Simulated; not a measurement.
# Te2K2Cl8, LDA with spin-orbit coupling: a self-consistent calculation at fixed positions

Program: an electronic-structure code (development build), plane waves with its own PAW datasets. The cell is a known structure type with other elements put in, at an estimated volume. It was generated, and needn't be a real material.

## Input

Lengths are in Å, energies in eV and positions fractional. Keys for the starting density, mixing and convergence are left out.

```yaml
crystal:
  lattice:
    - [0.0, 6.988869, 0.0]
    - [6.988869, 0.0, 0.0]
    - [3.494435, 3.494435, -6.904601]
  atoms:
    - { symbol: Te, position: [0.5, 0.0, 0.0] }
    - { symbol: Te, position: [0.0, 0.5, 0.0] }
    - { symbol: K, position: [0.25, 0.25, 0.5] }
    - { symbol: K, position: [0.75, 0.75, 0.5] }
    - { symbol: Cl, position: [0.7768, 0.2768, 0.7716] }
    - { symbol: Cl, position: [0.2768, 0.4516, 0.7716] }
    - { symbol: Cl, position: [0.4516, 0.9516, 0.7716] }
    - { symbol: Cl, position: [0.9516, 0.7768, 0.7716] }
    - { symbol: Cl, position: [0.7232, 0.5484, 0.2284] }
    - { symbol: Cl, position: [0.2232, 0.7232, 0.2284] }
    - { symbol: Cl, position: [0.0484, 0.2232, 0.2284] }
    - { symbol: Cl, position: [0.5484, 0.0484, 0.2284] }
kpoints:
  mp_grid: { grid: [3, 3, 3], shift: [0.0, 0.0, 0.5] }
magnetization:
  noncollinear: true
  spin_orbit: true
scf:
  occupations: { method: gaussian, width: 0.0813 }
hamiltonian:
  pseudopotentials: { kind: paw_fr }
  xc: lda
basis:
  ecutwfc: 420
```

## Result

- Free energy: -25011.9049 eV per cell, -2084.3254 eV per atom (its zero depends on the PAW datasets)
- Energy extrapolated to zero smearing: -25011.8646 eV per cell
- Valence electrons: 106
- k-points at the start of the run: 27 (the crystal's symmetry wasn't imposed)
- Spin: spinor wavefunctions, with every site's spin moment under 0.01 μB

Electrons near each atom are the smooth valence density's integral over a sphere (radii in Å: Te 1.40, K 1.40, Cl 1.28). The spheres may overlap, only waves up to 11 Å⁻¹ are summed, and the values aren't ionic charges.

| Atom | Electrons |
|---|---|
| Te 1 | 14.53 |
| Te 2 | 14.53 |
| K 3 | 7.81 |
| K 4 | 7.81 |
| Cl 5 | 6.32 |
| Cl 6 | 6.32 |
| Cl 7 | 6.32 |
| Cl 8 | 6.32 |
| Cl 9 | 6.32 |
| Cl 10 | 6.32 |
| Cl 11 | 6.32 |
| Cl 12 | 6.32 |

Long-wave Fourier components of the smooth valence density, as its integral over the cell times exp(-iG·r), in electrons:

| h k l | d, Å | Re | Im |
|---|---|---|---|
| 0 0 1 | 6.905 | 19.3 | 0.00 |
| 1 -1 0 | 4.942 | -23.3 | 0.00 |
| 1 1 1 | 4.942 | -23.3 | 0.00 |
| 1 1 2 | 4.019 | -36.5 | 0.00 |
| 1 -1 1 | 4.019 | -36.5 | 0.00 |
| 1 -1 -1 | 4.019 | -36.5 | 0.00 |
| 1 1 0 | 4.019 | -36.5 | 0.00 |
| 0 2 1 | 3.494 | 16.9 | 0.00 |
| 2 0 1 | 3.494 | 16.9 | 0.00 |
| 0 0 2 | 3.452 | -0.06 | 0.00 |
| 0 2 2 | 3.118 | 6.76 | 0.00 |
| 2 0 2 | 3.118 | 6.76 | 0.00 |
| 0 2 0 | 3.118 | 6.76 | 0.00 |
| 2 0 0 | 3.118 | 6.76 | 0.00 |

A later search on this cell and these settings reached a lower state, so the state above isn't the ground state.
